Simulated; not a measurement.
# Pt16Mo8, r2SCAN: a self-consistent calculation at fixed positions

Program: an electronic-structure code (development build), plane waves with its own PAW datasets. The cell is strained, with displaced atoms. It was generated, and needn't be a real material.

## Input

Lengths are in Å, energies in eV and positions fractional. Keys for the starting density, mixing and convergence are left out.

```yaml
crystal:
  lattice:
    - [0.192754, 0.045827, 7.72847]
    - [5.447148, 0.010884, 0.135339]
    - [2.643526, 8.502784, -3.748295]
  atoms:
    - { symbol: Pt, position: [0.201923, 0.314977, 0.355522] }
    - { symbol: Pt, position: [0.177376, 0.332468, 0.85662] }
    - { symbol: Pt, position: [0.165204, 0.816045, 0.338521] }
    - { symbol: Pt, position: [0.179328, 0.82281, 0.842942] }
    - { symbol: Pt, position: [0.663962, 0.837533, 0.351969] }
    - { symbol: Pt, position: [0.680369, 0.812979, 0.847071] }
    - { symbol: Pt, position: [0.675254, 0.327602, 0.328854] }
    - { symbol: Pt, position: [0.688284, 0.285092, 0.865346] }
    - { symbol: Pt, position: [0.339458, 0.706459, 0.140708] }
    - { symbol: Pt, position: [0.359618, 0.674097, 0.668408] }
    - { symbol: Pt, position: [0.362229, 0.189557, 0.163409] }
    - { symbol: Pt, position: [0.323831, 0.14749, 0.665015] }
    - { symbol: Pt, position: [0.833715, 0.167173, 0.155928] }
    - { symbol: Pt, position: [0.807225, 0.170435, 0.657424] }
    - { symbol: Pt, position: [0.814575, 0.650265, 0.157239] }
    - { symbol: Pt, position: [0.81926, 0.654391, 0.642448] }
    - { symbol: Mo, position: [0.987388, 0.02751, 0.004643] }
    - { symbol: Mo, position: [0.000407, 0.002, 0.500056] }
    - { symbol: Mo, position: [0.003353, 0.468019, 0.033739] }
    - { symbol: Mo, position: [0.016771, 0.477696, 0.520479] }
    - { symbol: Mo, position: [0.485328, 0.516363, 0.982165] }
    - { symbol: Mo, position: [0.495426, 0.492407, 0.52076] }
    - { symbol: Mo, position: [0.505064, 0.013146, 0.012587] }
    - { symbol: Mo, position: [0.496595, 0.0079, 0.499864] }
kpoints:
  mp_grid: { grid: [3, 4, 2], shift: [0.0, 0.0, 0.0] }
magnetization:
  spin_polarized: false
scf:
  occupations: { method: fermi_dirac, width: 0.0625 }
  lower_state_search: "off"
hamiltonian:
  pseudopotentials: { kind: paw }
  xc: r2scan
basis:
  ecutwfc: 500
```

## Result

- Free energy: -240332.1638 eV per cell, -10013.8402 eV per atom (its zero depends on the PAW datasets)
- Energy extrapolated to zero smearing: -240332.0789 eV per cell
- Valence electrons: 400
- k-points at the start of the run: 14
- Spin: not polarised

Electrons near each atom are the smooth valence density's integral over a sphere (radii in Å: Pt 1.40, Mo 1.40). The spheres may overlap, only waves up to 11 Å⁻¹ are summed, and the values aren't ionic charges.

| Atom | Electrons |
|---|---|
| Pt 1 | 17.35 |
| Pt 2 | 17.28 |
| Pt 3 | 17.18 |
| Pt 4 | 17.28 |
| Pt 5 | 17.36 |
| Pt 6 | 17.29 |
| Pt 7 | 17.28 |
| Pt 8 | 17.55 |
| Pt 9 | 17.32 |
| Pt 10 | 17.39 |
| Pt 11 | 17.43 |
| Pt 12 | 17.36 |
| Pt 13 | 17.54 |
| Pt 14 | 17.27 |
| Pt 15 | 17.32 |
| Pt 16 | 17.33 |
| Mo 17 | 13.04 |
| Mo 18 | 12.71 |
| Mo 19 | 12.91 |
| Mo 20 | 12.73 |
| Mo 21 | 13.03 |
| Mo 22 | 12.93 |
| Mo 23 | 13.01 |
| Mo 24 | 12.98 |

Long-wave Fourier components of the smooth valence density, as its integral over the cell times exp(-iG·r), in electrons:

| h k l | d, Å | Re | Im |
|---|---|---|---|
| 0 0 1 | 8.520 | 4.44 | -0.67 |
| 1 0 0 | 7.063 | -11.2 | 3.18 |
| 1 0 -1 | 7.003 | -2.84 | 3.14 |
| 0 1 1 | 5.189 | -4.70 | -4.13 |
| 0 1 0 | 5.179 | 3.81 | -7.41 |
| 1 0 1 | 4.600 | 2.17 | 0.39 |
| 1 1 0 | 4.556 | 0.46 | -4.32 |
| 1 0 -2 | 4.550 | -2.13 | -0.07 |
| 1 -1 -1 | 4.348 | 0.26 | 4.50 |
| 0 0 2 | 4.260 | 1.38 | -7.23 |
| 1 1 1 | 4.034 | 9.65 | 1.78 |
| 1 1 -1 | 4.002 | 3.31 | -4.10 |
| 0 1 2 | 3.936 | -1.31 | 1.59 |
| 0 1 -1 | 3.923 | 2.57 | -2.10 |

This state isn't known to be the ground state.
